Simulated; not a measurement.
# OsCl4O2K2, r2SCAN: a self-consistent calculation at fixed positions

Program: an electronic-structure code (development build), plane waves with its own PAW datasets. The cell is a crystal's, with a point defect. It was generated, and needn't be a real material.

## Input

Lengths are in Å, energies in eV and positions fractional. Keys for the starting density, mixing and convergence are left out.

```yaml
crystal:
  lattice:
    - [-3.486217, 3.44962, 4.547119]
    - [3.378921, -3.479428, 4.485217]
    - [3.632391, 3.625603, -4.570931]
  atoms:
    - { symbol: Os, position: [0.000986, 0.000697, 0.998645] }
    - { symbol: Cl, position: [0.215171, 0.223308, 0.009316] }
    - { symbol: O, position: [0.780109, 0.790443, 0.998643] }
    - { symbol: K, position: [0.750689, 0.25115, 0.501497] }
    - { symbol: K, position: [0.253805, 0.74056, 0.500864] }
    - { symbol: O, position: [0.230744, 0.23307, 0.454789] }
    - { symbol: Cl, position: [0.230527, 0.762569, 0.992997] }
    - { symbol: Cl, position: [0.770392, 0.763496, 0.535483] }
    - { symbol: Cl, position: [0.773402, 0.240186, 0.007683] }
kpoints:
  mp_grid: { grid: [3, 4, 4], shift: [0.5, 0.5, 0.0] }
magnetization:
  spin_polarized: false
scf:
  occupations: { method: fermi_dirac, width: 0.0856 }
  lower_state_search: "off"
hamiltonian:
  pseudopotentials: { kind: paw }
  xc: r2scan
basis:
  ecutwfc: 500
```

## Result

- Free energy: -19955.8032 eV per cell, -2217.3115 eV per atom (its zero depends on the PAW datasets)
- Energy extrapolated to zero smearing: -19955.6990 eV per cell
- Valence electrons: 74
- k-points at the start of the run: 24
- Spin: not polarised

Electrons near each atom are the smooth valence density's integral over a sphere (radii in Å: Os 1.40, Cl 1.28, O 0.95, K 1.40). The spheres may overlap, only waves up to 11 Å⁻¹ are summed, and the values aren't ionic charges.

| Atom | Electrons |
|---|---|
| Os 1 | 15.47 |
| Cl 2 | 6.75 |
| O 3 | 5.46 |
| K 4 | 7.79 |
| K 5 | 7.79 |
| O 6 | 5.36 |
| Cl 7 | 6.32 |
| Cl 8 | 6.29 |
| Cl 9 | 6.33 |

Long-wave Fourier components of the smooth valence density, as the integral over the cell of the density times exp(-iG·r), in electrons:

| h k l | d, Å | Re | Im |
|---|---|---|---|
| 1 0 -1 | 5.600 | 18.4 | -0.24 |
| 0 1 -1 | 5.583 | 19.4 | -0.35 |
| 1 0 0 | 5.551 | 18.2 | -0.03 |
| 0 1 0 | 5.472 | 16.7 | -0.14 |
| 0 0 1 | 5.083 | 9.89 | -0.38 |
| 1 -1 0 | 4.877 | 9.77 | 1.04 |
| 1 1 -1 | 4.515 | 10.5 | -0.92 |
| 1 -1 1 | 3.535 | 13.6 | -0.38 |
| 1 -1 -1 | 3.503 | 13.2 | 0.77 |
| 1 1 -2 | 3.412 | 13.0 | 0.55 |
| 1 1 0 | 3.340 | 12.3 | 0.09 |
| 2 0 -1 | 3.334 | 13.9 | -0.81 |
| 0 2 -1 | 3.292 | 13.7 | 1.17 |
| 0 1 -2 | 3.040 | 8.78 | -0.01 |

This state isn't known to be the ground state.
